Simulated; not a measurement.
# TiCa7O8, PBE: a self-consistent calculation at fixed positions

Program: an electronic-structure code (development build), plane waves with its own PAW datasets. The cell is a crystal's, with a point defect. It was generated, and needn't be a real material.

## Input

Lengths are in Å, energies in eV and positions fractional. Keys for the starting density, mixing and convergence are left out.

```yaml
crystal:
  lattice:
    - [0.0, 4.82014094, 4.82014094]
    - [4.82014094, 0.0, 4.82014094]
    - [4.82014094, 4.82014094, 0.0]
  atoms:
    - { symbol: Ti, position: [0.0, 0.0, 0.0], spin: 2.0 }
    - { symbol: Ca, position: [0.0, 0.0, 0.5] }
    - { symbol: Ca, position: [0.0, 0.5, 0.0] }
    - { symbol: Ca, position: [0.0, 0.5, 0.5] }
    - { symbol: Ca, position: [0.5, 0.0, 0.0] }
    - { symbol: Ca, position: [0.5, 0.0, 0.5] }
    - { symbol: Ca, position: [0.5, 0.5, 0.0] }
    - { symbol: Ca, position: [0.5, 0.5, 0.5] }
    - { symbol: O, position: [0.25, 0.25, 0.25] }
    - { symbol: O, position: [0.256984617, 0.256984617, 0.743015383] }
    - { symbol: O, position: [0.256984617, 0.743015383, 0.256984617] }
    - { symbol: O, position: [0.256984617, 0.743015383, 0.743015383] }
    - { symbol: O, position: [0.743015383, 0.256984617, 0.256984617] }
    - { symbol: O, position: [0.743015383, 0.256984617, 0.743015383] }
    - { symbol: O, position: [0.743015383, 0.743015383, 0.256984617] }
    - { symbol: O, position: [0.75, 0.75, 0.75] }
kpoints:
  mp_grid: { grid: [3, 3, 3], shift: [0.0, 0.0, 0.0] }
magnetization:
  spin_polarized: true
scf:
  occupations: { method: fermi_dirac, width: 0.0744 }
hamiltonian:
  pseudopotentials: { kind: paw }
  xc: pbe
basis:
  ecutwfc: 420
```

## Result

- Free energy: -19781.6923 eV per cell, -1236.3558 eV per atom (its zero depends on the PAW datasets)
- Energy extrapolated to zero smearing: -19781.6369 eV per cell
- Valence electrons: 130
- k-points at the start of the run: 4
- Spin: collinear
- Total spin moment of the cell: about 2.0 μB

Electrons near each atom are the smooth valence density's integral over a sphere (radii in Å: Ti 1.40, Ca 1.40, O 0.95). The spheres may overlap, only waves up to 11 Å⁻¹ are summed, and the values aren't ionic charges. The spin moments are the program's own, from other spheres that don't overlap.

| Atom | Electrons | Spin moment, μB |
|---|---|---|
| Ti 1 | 10.55 | 1.40 |
| Ca 2 | 8.65 | 0.01 |
| Ca 3 | 8.65 | 0.01 |
| Ca 4 | 8.65 | 0.01 |
| Ca 5 | 8.65 | 0.01 |
| Ca 6 | 8.65 | 0.01 |
| Ca 7 | 8.65 | 0.01 |
| Ca 8 | 8.74 | 0.01 |
| O 9 | 5.66 | 0.00 |
| O 10 | 5.64 | -0.01 |
| O 11 | 5.64 | -0.01 |
| O 12 | 5.64 | -0.01 |
| O 13 | 5.64 | -0.01 |
| O 14 | 5.64 | -0.01 |
| O 15 | 5.64 | -0.01 |
| O 16 | 5.66 | 0.00 |

Long-wave Fourier components of the smooth valence density, as its integral over the cell times exp(-iG·r), in electrons:

| h k l | d, Å | Re | Im |
|---|---|---|---|
| 0 0 1 | 5.566 | 0.42 | 0.00 |
| 0 1 0 | 5.566 | 0.42 | 0.00 |
| 1 0 0 | 5.566 | 0.42 | 0.00 |
| 1 1 1 | 5.566 | 0.42 | 0.00 |
| 0 1 1 | 4.820 | 1.89 | 0.00 |
| 1 0 1 | 4.820 | 1.89 | 0.00 |
| 1 1 0 | 4.820 | 1.89 | 0.00 |
| 1 2 1 | 3.408 | 1.84 | 0.00 |
| 2 1 1 | 3.408 | 1.84 | 0.00 |
| 0 1 -1 | 3.408 | 1.84 | 0.00 |
| 1 0 -1 | 3.408 | 1.84 | 0.00 |
| 1 1 2 | 3.408 | 1.84 | 0.00 |
| 1 -1 0 | 3.408 | 1.84 | 0.00 |
| 0 1 2 | 2.907 | 1.99 | 0.00 |

This state isn't known to be the ground state.
